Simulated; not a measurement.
# Cs2F2Zn2Sb2, a composed functional: a self-consistent calculation at fixed positions

Program: an electronic-structure code (development build), plane waves with its own PAW datasets. The cell is a known structure type with other elements put in, then strained and with its atoms displaced. It was generated, and needn't be a real material.

## Input

Lengths are in Å, energies in eV and positions fractional. Keys for the starting density, mixing and convergence are left out.

```yaml
crystal:
  lattice:
    - [4.56428, 0.007814, -0.043143]
    - [0.007814, 4.592237, -0.009213]
    - [-0.095056, -0.020298, 10.138648]
  atoms:
    - { symbol: Cs, position: [0.740799, 0.76531, 0.347609] }
    - { symbol: Cs, position: [0.276415, 0.234761, 0.643102] }
    - { symbol: F, position: [0.240388, 0.768028, 0.503636] }
    - { symbol: F, position: [0.784657, 0.262866, 0.496784] }
    - { symbol: Zn, position: [0.245491, 0.737917, 0.968997] }
    - { symbol: Zn, position: [0.764676, 0.210819, 0.007939] }
    - { symbol: Sb, position: [0.230108, 0.262633, 0.182464] }
    - { symbol: Sb, position: [0.749418, 0.759533, 0.824462] }
kpoints:
  mp_grid: { grid: [4, 4, 2], shift: [0.5, 0.0, 0.5] }
magnetization:
  spin_polarized: false
scf:
  occupations: { method: fermi_dirac, width: 0.0467 }
  lower_state_search: "off"
hamiltonian:
  pseudopotentials: { kind: paw }
  xc: { exchange: rpw86, correlation: vwn5 }
basis:
  ecutwfc: 420
```

## Result

- Free energy: -33182.5910 eV per cell, -4147.8239 eV per atom (its zero depends on the PAW datasets)
- Energy extrapolated to zero smearing: -33182.5705 eV per cell
- Valence electrons: 86
- k-points at the start of the run: 16
- Spin: not polarised

Electrons near each atom are the smooth valence density's integral over a sphere (radii in Å: Cs 1.40, F 0.96, Zn 1.40, Sb 1.40). The spheres may overlap, only waves up to 11 Å⁻¹ are summed, and the values aren't ionic charges.

| Atom | Electrons |
|---|---|
| Cs 1 | 6.72 |
| Cs 2 | 6.74 |
| F 3 | 6.70 |
| F 4 | 6.69 |
| Zn 5 | 11.08 |
| Zn 6 | 11.07 |
| Sb 7 | 13.00 |
| Sb 8 | 13.08 |

Long-wave Fourier components of the smooth valence density, as its integral over the cell times exp(-iG·r), in electrons:

| h k l | d, Å | Re | Im |
|---|---|---|---|
| 0 0 1 | 10.137 | 11.4 | 1.14 |
| 0 0 2 | 5.069 | 14.7 | 3.31 |
| 0 1 0 | 4.592 | 2.70 | 0.27 |
| 1 0 0 | 4.564 | 3.19 | 0.00 |
| 1 0 -1 | 4.191 | 9.99 | 2.69 |
| 0 1 -1 | 4.189 | 15.4 | -0.34 |
| 0 1 1 | 4.177 | -13.8 | 1.92 |
| 1 0 1 | 4.132 | -8.67 | -0.75 |
| 1 0 -2 | 3.424 | 20.9 | 1.17 |
| 0 1 -2 | 3.410 | 28.0 | -0.73 |
| 0 1 2 | 3.397 | -24.5 | 0.38 |
| 0 0 3 | 3.379 | -7.43 | 5.49 |
| 1 0 2 | 3.360 | -16.1 | 0.14 |
| 1 1 0 | 3.243 | 3.00 | 0.75 |

This state isn't known to be the ground state.
